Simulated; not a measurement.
# NiGa, PBE: a self-consistent calculation at fixed positions

Program: an electronic-structure code (development build), plane waves with its own PAW datasets. The cell is a known structure type with other elements put in, at an estimated volume. It was generated, and needn't be a real material.

## Input

Lengths are in Å, energies in eV and positions fractional. Keys for the starting density, mixing and convergence are left out.

```yaml
crystal:
  lattice:
    - [2.869836, 0.0, 0.0]
    - [0.0, 2.869836, 0.0]
    - [0.0, 0.0, 2.869836]
  atoms:
    - { symbol: Ni, position: [0.5, 0.5, 0.5] }
    - { symbol: Ga, position: [0.0, 0.0, 0.0] }
kpoints:
  mp_grid: { grid: [6, 6, 6], shift: [0.5, 0.5, 0.5] }
magnetization:
  spin_polarized: false
scf:
  occupations: { method: fermi_dirac, width: 0.0469 }
  lower_state_search: "off"
hamiltonian:
  pseudopotentials: { kind: paw }
  xc: pbe
basis:
  ecutwfc: 420
```

## Result

- Free energy: -9623.4351 eV per cell, -4811.7176 eV per atom (its zero depends on the PAW datasets)
- Energy extrapolated to zero smearing: -9623.4325 eV per cell
- Valence electrons: 31
- k-points at the start of the run: 10
- Spin: not polarised

Electrons near each atom are the smooth valence density's integral over a sphere (radii in Å: Ni 1.38, Ga 1.40). The spheres may overlap, only waves up to 11 Å⁻¹ are summed, and the values aren't ionic charges.

| Atom | Electrons |
|---|---|
| Ni 1 | 17.88 |
| Ga 2 | 12.35 |

Long-wave Fourier components of the smooth valence density, as its integral over the cell times exp(-iG·r), in electrons:

| h k l | d, Å | Re | Im |
|---|---|---|---|
| 0 0 1 | 2.870 | -4.50 | 0.00 |
| 0 1 0 | 2.870 | -4.50 | 0.00 |
| 1 0 0 | 2.870 | -4.50 | 0.00 |
| 0 1 1 | 2.029 | 17.6 | 0.00 |
| 0 1 -1 | 2.029 | 17.6 | 0.00 |
| 1 0 1 | 2.029 | 17.6 | 0.00 |
| 1 0 -1 | 2.029 | 17.6 | 0.00 |
| 1 1 0 | 2.029 | 17.6 | 0.00 |
| 1 -1 0 | 2.029 | 17.6 | 0.00 |
| 1 1 1 | 1.657 | -2.88 | 0.00 |
| 1 1 -1 | 1.657 | -2.88 | 0.00 |
| 1 -1 1 | 1.657 | -2.88 | 0.00 |
| 1 -1 -1 | 1.657 | -2.88 | 0.00 |
| 0 0 2 | 1.435 | 12.5 | 0.00 |

This state isn't known to be the ground state.
